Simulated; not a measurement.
# BrCl6K2, a composed functional: a self-consistent calculation at fixed positions

Program: an electronic-structure code (development build), plane waves with its own PAW datasets. The cell is a known structure type with other elements put in, then strained and with its atoms displaced. It was generated, and needn't be a real material.

## Input

Lengths are in Å, energies in eV and positions fractional. Keys for the starting density, mixing and convergence are left out.

```yaml
crystal:
  lattice:
    - [-0.175912, 5.167056, 5.045017]
    - [5.02005, -0.026485, 4.895591]
    - [5.125603, 5.123182, -0.132038]
  atoms:
    - { symbol: Br, position: [0.023084, 0.010462, 0.990442] }
    - { symbol: Cl, position: [0.763289, 0.245866, 0.736886] }
    - { symbol: Cl, position: [0.810449, 0.166444, 0.248548] }
    - { symbol: Cl, position: [0.216035, 0.715824, 0.256188] }
    - { symbol: Cl, position: [0.178545, 0.831085, 0.765795] }
    - { symbol: Cl, position: [0.725806, 0.768733, 0.262698] }
    - { symbol: Cl, position: [0.266772, 0.238119, 0.728919] }
    - { symbol: K, position: [0.739592, 0.766061, 0.766745] }
    - { symbol: K, position: [0.263539, 0.266838, 0.232237] }
kpoints:
  mp_grid: { grid: [3, 3, 3], shift: [0.0, 0.0, 0.0] }
magnetization:
  spin_polarized: false
scf:
  occupations: { method: fermi_dirac, width: 0.0558 }
  lower_state_search: "off"
hamiltonian:
  pseudopotentials: { kind: paw }
  xc: { exchange: r2scan, correlation: pbe }
basis:
  ecutwfc: 500
```

## Result

- Free energy: -12385.3108 eV per cell, -1376.1456 eV per atom (its zero depends on the PAW datasets)
- Energy extrapolated to zero smearing: -12385.2870 eV per cell
- Valence electrons: 67
- k-points at the start of the run: 14
- Spin: not polarised

Electrons near each atom are the smooth valence density's integral over a sphere (radii in Å: Br 1.40, Cl 1.28, K 1.40). The spheres may overlap, only waves up to 11 Å⁻¹ are summed, and the values aren't ionic charges.

| Atom | Electrons |
|---|---|
| Br 1 | 6.35 |
| Cl 2 | 6.15 |
| Cl 3 | 6.31 |
| Cl 4 | 6.18 |
| Cl 5 | 6.36 |
| Cl 6 | 6.15 |
| Cl 7 | 6.17 |
| K 8 | 7.78 |
| K 9 | 7.78 |

Long-wave Fourier components of the smooth valence density, as its integral over the cell times exp(-iG·r), in electrons:

| h k l | d, Å | Re | Im |
|---|---|---|---|
| 1 0 0 | 6.051 | 9.12 | -0.29 |
| 0 0 1 | 5.984 | 5.49 | 0.16 |
| 0 1 0 | 5.817 | 11.0 | -0.43 |
| 1 1 1 | 5.779 | 9.44 | -0.08 |
| 1 0 1 | 5.158 | 1.29 | -0.85 |
| 0 1 1 | 5.154 | 3.85 | 3.35 |
| 1 1 0 | 5.031 | 1.31 | 2.98 |
| 1 0 -1 | 3.704 | 7.07 | -1.11 |
| 1 -1 0 | 3.671 | 9.63 | 1.63 |
| 1 1 2 | 3.622 | 6.37 | -2.64 |
| 2 1 1 | 3.607 | 6.39 | -4.85 |
| 0 1 -1 | 3.596 | 5.21 | -1.70 |
| 1 2 1 | 3.505 | 7.07 | -0.61 |
| 1 -1 -1 | 3.163 | -3.18 | -0.78 |

This state isn't known to be the ground state.
